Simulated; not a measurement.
# Ga4Pt3, PBE: a self-consistent calculation at fixed positions

Program: an electronic-structure code (development build), plane waves with its own PAW datasets. The cell is a known structure type with other elements put in, then strained and with its atoms displaced. It was generated, and needn't be a real material.

## Input

Lengths are in Å, energies in eV and positions fractional. Keys for the starting density, mixing and convergence are left out.

```yaml
crystal:
  lattice:
    - [-3.526369, 3.551104, 3.572328]
    - [3.585136, -3.518503, 3.598493]
    - [3.519965, 3.512099, -3.539726]
  atoms:
    - { symbol: Ga, position: [0.539931, 0.509261, 0.513978] }
    - { symbol: Ga, position: [0.001239, 0.961689, 0.468741] }
    - { symbol: Ga, position: [0.496614, 0.931657, 0.942376] }
    - { symbol: Ga, position: [0.003661, 0.498243, 0.954317] }
    - { symbol: Pt, position: [0.980613, 0.488662, 0.520787] }
    - { symbol: Pt, position: [0.474513, 0.015157, 0.495113] }
    - { symbol: Pt, position: [0.515148, 0.54932, 0.001882] }
kpoints:
  mp_grid: { grid: [4, 4, 4], shift: [0.5, 0.5, 0.0] }
magnetization:
  spin_polarized: false
scf:
  occupations: { method: cold, width: 0.0361 }
  lower_state_search: "off"
hamiltonian:
  pseudopotentials: { kind: paw }
  xc: pbe
basis:
  ecutwfc: 420
```

## Result

- Free energy: -52699.3458 eV per cell, -7528.4780 eV per atom (its zero depends on the PAW datasets)
- Energy extrapolated to zero smearing: -52699.3458 eV per cell
- Valence electrons: 106
- k-points at the start of the run: 32
- Spin: not polarised

Electrons near each atom are the smooth valence density's integral over a sphere (radii in Å: Ga 1.40, Pt 1.40). The spheres may overlap, only waves up to 11 Å⁻¹ are summed, and the values aren't ionic charges.

| Atom | Electrons |
|---|---|
| Ga 1 | 11.62 |
| Ga 2 | 11.59 |
| Ga 3 | 11.68 |
| Ga 4 | 11.64 |
| Pt 5 | 16.70 |
| Pt 6 | 16.63 |
| Pt 7 | 16.71 |

Long-wave Fourier components of the smooth valence density, as its integral over the cell times exp(-iG·r), in electrons:

| h k l | d, Å | Re | Im |
|---|---|---|---|
| 0 1 0 | 5.089 | -15.6 | 9.95 |
| 1 0 0 | 5.055 | -14.5 | 3.04 |
| 1 -1 0 | 5.014 | -14.4 | -1.45 |
| 0 1 -1 | 5.009 | -14.1 | 12.9 |
| 1 0 -1 | 5.005 | -14.3 | 0.23 |
| 0 0 1 | 5.004 | -15.7 | 7.19 |
| 1 1 -1 | 3.585 | -2.60 | 3.44 |
| 1 -1 -1 | 3.552 | 1.63 | 23.1 |
| 1 -1 1 | 3.531 | -1.91 | 6.24 |
| 1 1 0 | 2.940 | -11.0 | -11.4 |
| 0 2 -1 | 2.923 | -12.9 | -7.00 |
| 0 1 1 | 2.921 | -11.5 | 2.05 |
| 1 -2 0 | 2.915 | -6.41 | -5.98 |
| 2 0 -1 | 2.909 | -9.45 | -9.17 |

This state isn't known to be the ground state.
